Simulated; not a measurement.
# Lu2As2O7F, a composed functional: a self-consistent calculation at fixed positions

Program: an electronic-structure code (development build), plane waves with its own PAW datasets. The cell is a crystal's, with a point defect. It was generated, and needn't be a real material.

## Input

Lengths are in Å, energies in eV and positions fractional. Keys for the starting density, mixing and convergence are left out.

```yaml
crystal:
  lattice:
    - [-3.550446, 3.477021, 3.204468]
    - [3.479089, -3.436974, 3.080146]
    - [3.60414, 3.490668, -3.159777]
  atoms:
    - { symbol: Lu, position: [0.889169, 0.135929, 0.735221] }
    - { symbol: Lu, position: [0.126707, 0.900375, 0.265408] }
    - { symbol: As, position: [0.658977, 0.374563, 0.249144] }
    - { symbol: As, position: [0.38196, 0.621523, 0.766224] }
    - { symbol: O, position: [0.643623, 0.214479, 0.443049] }
    - { symbol: O, position: [0.204666, 0.262625, 0.544795] }
    - { symbol: O, position: [0.255894, 0.194908, 0.066642] }
    - { symbol: O, position: [0.216679, 0.650442, 0.945384] }
    - { symbol: O, position: [0.365975, 0.783125, 0.586073] }
    - { symbol: F, position: [0.845883, 0.397495, 0.088771] }
    - { symbol: O, position: [0.680373, 0.759624, 0.914532] }
    - { symbol: O, position: [0.79016, 0.73867, 0.397324] }
kpoints:
  mp_grid: { grid: [4, 4, 4], shift: [0.5, 0.0, 0.5] }
magnetization:
  spin_polarized: false
scf:
  occupations: { method: methfessel_paxton, width: 0.0369 }
  lower_state_search: "off"
hamiltonian:
  pseudopotentials: { kind: paw }
  xc:
    exchange: { pbe: { weight: 1.0, kappa: 0.525, mu: 0.1506 } }
    correlation: pbesol
total_charge: -1
basis:
  ecutwfc: 420
```

## Result

- Free energy: -43666.7104 eV per cell, -3638.8925 eV per atom (its zero depends on the PAW datasets)
- Energy extrapolated to zero smearing: -43666.7104 eV per cell
- Valence electrons: 130
- k-points at the start of the run: 32
- Spin: not polarised

Electrons near each atom are the smooth valence density's integral over a sphere (radii in Å: Lu 1.40, As 1.40, O 0.95, F 0.96). The spheres may overlap, only waves up to 11 Å⁻¹ are summed, and the values aren't ionic charges.

| Atom | Electrons |
|---|---|
| Lu 1 | 22.98 |
| Lu 2 | 23.05 |
| As 3 | 16.71 |
| As 4 | 18.63 |
| O 5 | 5.88 |
| O 6 | 5.85 |
| O 7 | 5.71 |
| O 8 | 5.82 |
| O 9 | 5.91 |
| F 10 | 6.92 |
| O 11 | 6.29 |
| O 12 | 5.81 |

Long-wave Fourier components of the smooth valence density, as its integral over the cell times exp(-iG·r), in electrons:

| h k l | d, Å | Re | Im |
|---|---|---|---|
| 0 0 1 | 5.005 | -1.80 | -2.05 |
| 1 -1 0 | 4.928 | 1.16 | 1.68 |
| 1 0 -1 | 4.754 | 3.40 | 2.80 |
| 1 0 0 | 4.696 | 13.0 | 0.14 |
| 0 1 0 | 4.648 | 8.63 | -2.93 |
| 0 1 -1 | 4.636 | -12.9 | 5.07 |
| 1 -1 -1 | 3.541 | 63.7 | 0.92 |
| 1 -1 1 | 3.483 | -66.2 | 1.31 |
| 1 1 -1 | 3.142 | -2.15 | -6.23 |
| 1 0 -2 | 2.851 | -7.25 | -0.52 |
| 2 -1 -1 | 2.836 | 6.79 | 2.23 |
| 0 1 1 | 2.818 | -6.26 | 0.94 |
| 1 0 1 | 2.814 | -0.09 | -4.77 |
| 0 1 -2 | 2.811 | 5.08 | -0.23 |

This state isn't known to be the ground state.
